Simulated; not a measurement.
# Se2Cd4Cl4O6, r2SCAN: a self-consistent calculation at fixed positions

Program: an electronic-structure code (development build), plane waves with its own PAW datasets. The cell is a known structure type with other elements put in, at an estimated volume, with no exact symmetry. It was generated, and needn't be a real material.

## Input

Lengths are in Å, energies in eV and positions fractional. Keys for the starting density, mixing and convergence are left out.

```yaml
crystal:
  lattice:
    - [6.47660945, -0.23384655, 0.11452335]
    - [0.60687687, 6.24228351, 0.00369926]
    - [2.97119727, 2.42799885, 6.81245539]
  atoms:
    - { symbol: Se, position: [0.229394, 0.23753, 0.759602] }
    - { symbol: Se, position: [0.767754, 0.758649, 0.241746] }
    - { symbol: Cd, position: [0.721803, 0.564951, 0.728818] }
    - { symbol: Cd, position: [0.279738, 0.441328, 0.264704] }
    - { symbol: Cd, position: [0.273959, 0.817494, 0.537873] }
    - { symbol: Cd, position: [0.72721, 0.172898, 0.462566] }
    - { symbol: Cl, position: [0.140874, 0.07673, 0.244381] }
    - { symbol: Cl, position: [0.850461, 0.928491, 0.755882] }
    - { symbol: Cl, position: [0.691257, 0.302668, 0.08863] }
    - { symbol: Cl, position: [0.297751, 0.699369, 0.919322] }
    - { symbol: O, position: [0.514483, 0.341118, 0.695466] }
    - { symbol: O, position: [0.484961, 0.660977, 0.295816] }
    - { symbol: O, position: [0.330051, 0.168323, 0.535145] }
    - { symbol: O, position: [0.658756, 0.831706, 0.467381] }
    - { symbol: O, position: [0.096152, 0.507684, 0.651158] }
    - { symbol: O, position: [0.906187, 0.497844, 0.357281] }
kpoints:
  mp_grid: { grid: [3, 3, 3], shift: [0.0, 0.5, 0.0] }
magnetization:
  spin_polarized: false
scf:
  occupations: { method: fermi_dirac }
  lower_state_search: "off"
hamiltonian:
  pseudopotentials: { kind: paw }
  xc: r2scan
total_charge: 2
basis:
  ecutwfc: 500
```

## Result

- Free energy: -51788.6449 eV per cell, -3236.7903 eV per atom (its zero depends on the PAW datasets)
- Energy extrapolated to zero smearing: -51788.4290 eV per cell
- Valence electrons: 174
- k-points at the start of the run: 14
- Spin: not polarised

Electrons near each atom are the smooth valence density's integral over a sphere (radii in Å: Se 1.40, Cd 1.40, Cl 1.28, O 0.95). The spheres may overlap, only waves up to 11 Å⁻¹ are summed, and the values aren't ionic charges.

| Atom | Electrons |
|---|---|
| Se 1 | 15.39 |
| Se 2 | 15.37 |
| Cd 3 | 18.56 |
| Cd 4 | 18.60 |
| Cd 5 | 18.67 |
| Cd 6 | 18.62 |
| Cl 7 | 6.13 |
| Cl 8 | 6.13 |
| Cl 9 | 6.10 |
| Cl 10 | 6.10 |
| O 11 | 5.62 |
| O 12 | 5.63 |
| O 13 | 5.64 |
| O 14 | 5.65 |
| O 15 | 5.60 |
| O 16 | 5.57 |

Long-wave Fourier components of the smooth valence density, as its integral over the cell times exp(-iG·r), in electrons:

| h k l | d, Å | Re | Im |
|---|---|---|---|
| 0 0 1 | 6.762 | -48.1 | -0.13 |
| 1 0 0 | 5.964 | -12.5 | -0.15 |
| 0 1 0 | 5.863 | -20.2 | 1.21 |
| 1 0 1 | 5.701 | 9.95 | -0.37 |
| 0 1 1 | 5.481 | -3.73 | -0.11 |
| 1 1 1 | 4.616 | 13.4 | -0.67 |
| 1 -1 0 | 4.367 | 14.2 | 1.44 |
| 1 1 0 | 4.017 | -5.58 | 0.45 |
| 0 1 -1 | 3.817 | -16.0 | -0.97 |
| 1 0 -1 | 3.801 | 2.29 | -1.43 |
| 1 -1 1 | 3.707 | 45.9 | -0.38 |
| 1 1 2 | 3.636 | 37.6 | -0.28 |
| 1 -1 -1 | 3.631 | -5.02 | -0.48 |
| 1 0 2 | 3.600 | -12.8 | 1.07 |

This state isn't known to be the ground state.
